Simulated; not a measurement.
# Nb2H4, HSE06: a self-consistent calculation at fixed positions

Program: an electronic-structure code (development build), plane waves with its own PAW datasets. The cell is strained, with displaced atoms. It was generated, and needn't be a real material.

## Input

Lengths are in Å, energies in eV and positions fractional. Keys for the starting density, mixing and convergence are left out.

```yaml
crystal:
  lattice:
    - [-2.276585, 4.580448, 2.341991]
    - [2.286514, 0.0445, 2.262921]
    - [2.376789, 2.363214, -0.045775]
  atoms:
    - { symbol: Nb, position: [0.003902, 0.968724, 0.988761], spin: 1.0 }
    - { symbol: Nb, position: [0.529043, 0.574259, 0.934906], spin: 1.0 }
    - { symbol: H, position: [0.144469, 0.423197, 0.260044] }
    - { symbol: H, position: [0.604147, 0.846434, 0.264261] }
    - { symbol: H, position: [0.359024, 0.055684, 0.786256] }
    - { symbol: H, position: [0.87143, 0.628883, 0.697576] }
kpoints:
  mp_grid: { grid: [1, 3, 3], shift: [0, 0, 0] }
magnetization:
  spin_polarized: true
scf:
  occupations: { method: gaussian, width: 0.0166 }
hamiltonian:
  pseudopotentials: { kind: paw }
  xc: hse06
basis:
  ecutwfc: 420
```

## Result

The hybrid ran on the mesh above. Its free energy and density were then corrected to a 4×7×7 mesh, by adding the change that a PBE run showed between the two meshes.

- Free energy: -9172.9914 eV per cell, -1528.8319 eV per atom (its zero depends on the PAW datasets)
- Valence electrons: 30
- k-points at the start of the run: 5
- Spin: collinear
- Total spin moment of the cell: about 0.2 μB

Electrons near each atom are the smooth valence density's integral over a sphere (radii in Å: Nb 1.40, H 0.66). The spheres may overlap, only waves up to 11 Å⁻¹ are summed, and the values aren't ionic charges. The spin moments are the program's own, from other spheres that don't overlap.

| Atom | Electrons | Spin moment, μB |
|---|---|---|
| Nb 1 | 11.39 | 0.05 |
| Nb 2 | 11.50 | 0.02 |
| H 3 | 0.74 | 0.00 |
| H 4 | 0.76 | 0.01 |
| H 5 | 0.77 | 0.00 |
| H 6 | 0.76 | 0.00 |

Long-wave Fourier components of the smooth valence density, as its integral over the cell times exp(-iG·r), in electrons:

| h k l | d, Å | Re | Im |
|---|---|---|---|
| 1 0 0 | 5.336 | 0.06 | 1.44 |
| 1 0 1 | 2.834 | -0.14 | -1.30 |
| 0 1 1 | 2.805 | 0.07 | 2.19 |
| 0 1 0 | 2.747 | 0.50 | 4.48 |
| 0 0 1 | 2.746 | 11.4 | 2.82 |
| 1 1 1 | 2.675 | 11.9 | -0.03 |
| 2 0 0 | 2.668 | 11.0 | -2.35 |
| 1 -1 0 | 2.608 | 10.6 | 0.37 |
| 1 -1 -1 | 2.326 | 7.26 | -1.94 |
| 2 0 1 | 2.314 | 7.43 | 0.19 |
| 1 1 0 | 2.304 | 6.46 | -2.31 |
| 1 0 -1 | 2.178 | 0.56 | 1.69 |
| 2 1 1 | 2.120 | 0.52 | 2.15 |
| 2 -1 0 | 2.077 | 0.03 | -1.18 |

This state isn't known to be the ground state.
